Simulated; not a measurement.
# Nd4Zn4As6, PBE: a self-consistent calculation at fixed positions

Program: an electronic-structure code (development build), plane waves with its own PAW datasets. The cell is a known structure type with other elements put in, then strained and with its atoms displaced. It was generated, and needn't be a real material.

## Input

Lengths are in Å, energies in eV and positions fractional. Keys for the starting density, mixing and convergence are left out.

```yaml
crystal:
  lattice:
    - [-0.049742, 4.369178, -0.065078]
    - [7.975777, -2.276362, 0.084559]
    - [-0.936481, 2.339248, -9.529695]
  atoms:
    - { symbol: Nd, position: [0.293125, 0.853074, 0.326201] }
    - { symbol: Nd, position: [0.748173, 0.129404, 0.659322] }
    - { symbol: Nd, position: [0.426545, 0.724013, 0.936885] }
    - { symbol: Nd, position: [0.599597, 0.237582, 0.063067] }
    - { symbol: Zn, position: [0.041131, 0.76874, 0.670431] }
    - { symbol: Zn, position: [0.001325, 0.239665, 0.324025] }
    - { symbol: Zn, position: [0.38806, 0.469888, 0.651437] }
    - { symbol: Zn, position: [0.622052, 0.539551, 0.336708] }
    - { symbol: As, position: [0.039747, 0.021768, 0.910199] }
    - { symbol: As, position: [0.950154, 0.940897, 0.09512] }
    - { symbol: As, position: [0.185085, 0.519046, 0.194716] }
    - { symbol: As, position: [0.785804, 0.475927, 0.822782] }
    - { symbol: As, position: [0.362801, 0.217203, 0.455658] }
    - { symbol: As, position: [0.580688, 0.78375, 0.55217] }
kpoints:
  mp_grid: { grid: [5, 3, 2], shift: [0.5, 0.0, 0.0] }
magnetization:
  spin_polarized: false
scf:
  occupations: { method: fermi_dirac }
  lower_state_search: "off"
hamiltonian:
  pseudopotentials: { kind: paw }
  xc: pbe
basis:
  ecutwfc: 420
```

## Result

- Free energy: -71738.2932 eV per cell, -5124.1638 eV per atom (its zero depends on the PAW datasets)
- Energy extrapolated to zero smearing: -71737.0098 eV per cell
- Valence electrons: 194
- k-points at the start of the run: 16
- Spin: not polarised

Electrons near each atom are the smooth valence density's integral over a sphere (radii in Å: Nd 1.40, Zn 1.40, As 1.40). The spheres may overlap, only waves up to 11 Å⁻¹ are summed, and the values aren't ionic charges.

| Atom | Electrons |
|---|---|
| Nd 1 | 11.56 |
| Nd 2 | 11.55 |
| Nd 3 | 11.57 |
| Nd 4 | 11.53 |
| Zn 5 | 11.26 |
| Zn 6 | 11.26 |
| Zn 7 | 11.13 |
| Zn 8 | 11.19 |
| As 9 | 14.69 |
| As 10 | 14.70 |
| As 11 | 14.17 |
| As 12 | 14.07 |
| As 13 | 14.18 |
| As 14 | 14.24 |

Long-wave Fourier components of the smooth valence density, as its integral over the cell times exp(-iG·r), in electrons:

| h k l | d, Å | Re | Im |
|---|---|---|---|
| 0 0 1 | 9.488 | -4.63 | -1.57 |
| 0 1 0 | 7.908 | -0.16 | 4.09 |
| 0 1 -1 | 6.403 | 18.0 | 0.96 |
| 0 1 1 | 5.792 | -1.31 | 3.07 |
| 0 0 2 | 4.744 | -2.27 | -1.31 |
| 0 1 -2 | 4.264 | 21.6 | 3.08 |
| 1 -1 1 | 4.180 | 5.08 | -3.59 |
| 1 0 1 | 4.091 | 5.11 | 4.65 |
| 1 0 0 | 4.088 | -0.99 | -2.37 |
| 1 -1 0 | 4.081 | 17.0 | 3.74 |
| 0 2 0 | 3.954 | -0.04 | 1.08 |
| 0 1 2 | 3.897 | 38.4 | -5.19 |
| 0 2 -1 | 3.789 | 28.0 | -0.96 |
| 1 -1 2 | 3.612 | 36.8 | 3.78 |

This state isn't known to be the ground state.
